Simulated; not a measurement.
# O6Ba2Co2, PBE: a self-consistent calculation at fixed positions

Program: an electronic-structure code (development build), plane waves with its own PAW datasets. The cell matches entry 4124649 of the Crystallography Open Database, at 1.012 times its volume per atom.

## Input

Lengths are in Å, energies in eV and positions fractional. Keys for the starting density, mixing and convergence are left out.

```yaml
crystal:
  lattice:
    - [2.805892, 4.859945, 0.0]
    - [-2.805892, 4.859945, 0.0]
    - [0.0, 0.0, 4.838783]
  atoms:
    - { symbol: O, position: [0.83333, 0.83333, 0.25] }
    - { symbol: O, position: [0.16667, 0.66666, 0.75] }
    - { symbol: O, position: [0.33334, 0.83333, 0.25] }
    - { symbol: O, position: [0.16667, 0.16667, 0.75] }
    - { symbol: O, position: [0.83333, 0.33334, 0.25] }
    - { symbol: O, position: [0.66666, 0.16667, 0.75] }
    - { symbol: Ba, position: [0.3333, 0.3334, 0.25] }
    - { symbol: Ba, position: [0.6666, 0.6667, 0.75] }
    - { symbol: Co, position: [0.0, 0.0, 0.0] }
    - { symbol: Co, position: [0.0, 0.0, 0.5] }
kpoints:
  mp_grid: { grid: [4, 4, 4], shift: [0.0, 0.0, 0.0] }
magnetization:
  spin_polarized: false
scf:
  occupations: { method: fermi_dirac }
  lower_state_search: "off"
hamiltonian:
  pseudopotentials: { kind: paw }
  xc: pbe
basis:
  ecutwfc: 420
```

## Result

- Free energy: -25557.7414 eV per cell, -2555.7741 eV per atom (its zero depends on the PAW datasets)
- Energy extrapolated to zero smearing: -25557.5968 eV per cell
- Valence electrons: 90
- k-points at the start of the run: 21
- Spin: not polarised

Electrons near each atom are the smooth valence density's integral over a sphere (radii in Å: O 0.95, Ba 1.40, Co 1.39). The spheres may overlap, only waves up to 11 Å⁻¹ are summed, and the values aren't ionic charges.

| Atom | Electrons |
|---|---|
| O 1 | 5.54 |
| O 2 | 5.54 |
| O 3 | 5.54 |
| O 4 | 5.54 |
| O 5 | 5.54 |
| O 6 | 5.54 |
| Ba 7 | 7.35 |
| Ba 8 | 7.35 |
| Co 9 | 17.18 |
| Co 10 | 17.18 |

Long-wave Fourier components of the smooth valence density, as its integral over the cell times exp(-iG·r), in electrons:

| h k l | d, Å | Re | Im |
|---|---|---|---|
| 0 1 0 | 4.860 | 28.6 | 0.00 |
| 1 0 0 | 4.860 | 28.6 | 0.00 |
| 1 1 0 | 4.860 | 28.6 | 0.00 |
| 0 1 1 | 3.429 | 0.87 | 0.00 |
| 0 1 -1 | 3.429 | -0.87 | 0.00 |
| 1 0 1 | 3.429 | 0.87 | 0.00 |
| 1 0 -1 | 3.429 | -0.87 | 0.00 |
| 1 1 1 | 3.429 | -0.87 | 0.00 |
| 1 1 -1 | 3.429 | 0.87 | 0.00 |
| 1 -1 0 | 2.806 | 21.4 | 0.00 |
| 1 2 0 | 2.806 | 21.4 | 0.00 |
| 2 1 0 | 2.806 | 21.4 | 0.00 |
| 0 2 0 | 2.430 | 8.67 | 0.00 |
| 2 0 0 | 2.430 | 8.67 | 0.00 |

This state isn't known to be the ground state.
